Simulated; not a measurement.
# Pd6Bi2, a composed functional: a self-consistent calculation at fixed positions

Program: an electronic-structure code (development build), plane waves with its own PAW datasets. The cell is a known structure type with other elements put in, at an estimated volume. It was generated, and needn't be a real material.

## Input

Lengths are in Å, energies in eV and positions fractional. Keys for the starting density, mixing and convergence are left out.

```yaml
crystal:
  lattice:
    - [5.65808816, 0.0, 0.0]
    - [0.0, 4.5793465, 0.0]
    - [0.0, 0.0, 4.9865279]
  atoms:
    - { symbol: Pd, position: [0.0, 0.5, 0.67] }
    - { symbol: Pd, position: [0.5, 0.0, 0.33] }
    - { symbol: Bi, position: [0.0, 0.0, 0.33] }
    - { symbol: Bi, position: [0.5, 0.5, 0.67] }
    - { symbol: Pd, position: [0.25, 0.0, 0.833] }
    - { symbol: Pd, position: [0.75, 0.0, 0.833] }
    - { symbol: Pd, position: [0.75, 0.5, 0.167] }
    - { symbol: Pd, position: [0.25, 0.5, 0.167] }
kpoints:
  mp_grid: { grid: [3, 4, 4], shift: [0.0, 0.0, 0.0] }
magnetization:
  spin_polarized: false
scf:
  occupations: { method: cold, width: 0.181 }
  lower_state_search: "off"
hamiltonian:
  pseudopotentials: { kind: paw }
  xc: { exchange: rpw86, correlation: lyp }
basis:
  ecutwfc: 420
```

## Result

- Free energy: -67020.2725 eV per cell, -8377.5341 eV per atom (its zero depends on the PAW datasets)
- Energy extrapolated to zero smearing: -67020.2730 eV per cell
- Valence electrons: 138
- k-points at the start of the run: 18
- Spin: not polarised

Electrons near each atom are the smooth valence density's integral over a sphere (radii in Å: Pd 1.40, Bi 1.40). The spheres may overlap, only waves up to 11 Å⁻¹ are summed, and the values aren't ionic charges.

| Atom | Electrons |
|---|---|
| Pd 1 | 17.49 |
| Pd 2 | 17.49 |
| Bi 3 | 13.04 |
| Bi 4 | 13.04 |
| Pd 5 | 17.47 |
| Pd 6 | 17.47 |
| Pd 7 | 17.47 |
| Pd 8 | 17.47 |

Long-wave Fourier components of the smooth valence density, as the integral over the cell of the density times exp(-iG·r), in electrons:

| h k l | d, Å | Re | Im |
|---|---|---|---|
| 0 0 1 | 4.987 | 4.63 | 0.00 |
| 1 0 1 | 3.741 | 0.00 | 6.83 |
| 1 0 -1 | 3.741 | 0.00 | -6.83 |
| 1 1 0 | 3.560 | -7.82 | 0.00 |
| 1 -1 0 | 3.560 | -7.82 | 0.00 |
| 0 1 1 | 3.373 | 0.00 | 6.34 |
| 0 1 -1 | 3.373 | 0.00 | -6.34 |
| 1 1 1 | 2.897 | 3.67 | 0.00 |
| 1 1 -1 | 2.897 | 3.67 | 0.00 |
| 1 -1 1 | 2.897 | 3.67 | 0.00 |
| 1 -1 -1 | 2.897 | 3.67 | 0.00 |
| 2 0 0 | 2.829 | -7.47 | 0.00 |
| 0 0 2 | 2.493 | -37.1 | 0.00 |
| 2 0 1 | 2.461 | -34.7 | 0.00 |

This state isn't known to be the ground state.
